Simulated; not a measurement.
# Pd4Ge4, a composed functional: a self-consistent calculation at fixed positions

Program: an electronic-structure code (development build), plane waves with its own PAW datasets. The cell is a known structure type with other elements put in, at an estimated volume. It was generated, and needn't be a real material.

## Input

Lengths are in Å, energies in eV and positions fractional. Keys for the starting density, mixing and convergence are left out.

```yaml
crystal:
  lattice:
    - [5.54906883, 0.0, 0.0]
    - [0.0, 3.53481649, 0.0]
    - [0.0, 0.0, 5.92427343]
  atoms:
    - { symbol: Pd, position: [0.05, 0.25, 0.21] }
    - { symbol: Pd, position: [0.45, 0.75, 0.71] }
    - { symbol: Pd, position: [0.55, 0.25, 0.29] }
    - { symbol: Pd, position: [0.95, 0.75, 0.79] }
    - { symbol: Ge, position: [0.21, 0.25, 0.58] }
    - { symbol: Ge, position: [0.29, 0.75, 0.08] }
    - { symbol: Ge, position: [0.71, 0.25, 0.92] }
    - { symbol: Ge, position: [0.79, 0.75, 0.42] }
kpoints:
  mp_grid: { grid: [3, 5, 3], shift: [0.0, 0.5, 0.5] }
magnetization:
  spin_polarized: false
scf:
  occupations: { method: fermi_dirac }
  lower_state_search: "off"
hamiltonian:
  pseudopotentials: { kind: paw }
  xc:
    exchange: { pbe: { weight: 1.0, kappa: 0.666, mu: 0.1445 } }
    correlation: lda
basis:
  ecutwfc: 420
```

## Result

- Free energy: -45031.6658 eV per cell, -5628.9582 eV per atom (its zero depends on the PAW datasets)
- Energy extrapolated to zero smearing: -45031.6148 eV per cell
- Valence electrons: 128
- k-points at the start of the run: 12
- Spin: not polarised

Electrons near each atom are the smooth valence density's integral over a sphere (radii in Å: Pd 1.40, Ge 1.40). The spheres may overlap, only waves up to 11 Å⁻¹ are summed, and the values aren't ionic charges.

| Atom | Electrons |
|---|---|
| Pd 1 | 17.79 |
| Pd 2 | 17.79 |
| Pd 3 | 17.79 |
| Pd 4 | 17.79 |
| Ge 5 | 13.47 |
| Ge 6 | 13.47 |
| Ge 7 | 13.47 |
| Ge 8 | 13.47 |

Long-wave Fourier components of the smooth valence density, as its integral over the cell times exp(-iG·r), in electrons:

| h k l | d, Å | Re | Im |
|---|---|---|---|
| 1 0 1 | 4.050 | 3.52 | 0.00 |
| 1 0 -1 | 4.050 | 3.52 | 0.00 |
| 0 1 1 | 3.035 | -26.8 | 0.00 |
| 0 1 -1 | 3.035 | 26.8 | 0.00 |
| 0 0 2 | 2.962 | -19.9 | 0.00 |
| 2 0 0 | 2.775 | 2.94 | 0.00 |
| 1 1 1 | 2.663 | 27.3 | 0.00 |
| 1 1 -1 | 2.663 | 27.3 | 0.00 |
| 1 -1 1 | 2.663 | -27.3 | 0.00 |
| 1 -1 -1 | 2.663 | -27.3 | 0.00 |
| 1 0 2 | 2.613 | -35.3 | 0.00 |
| 1 0 -2 | 2.613 | 35.3 | 0.00 |
| 2 0 1 | 2.513 | -14.7 | 0.00 |
| 2 0 -1 | 2.513 | 14.7 | 0.00 |

This state isn't known to be the ground state.
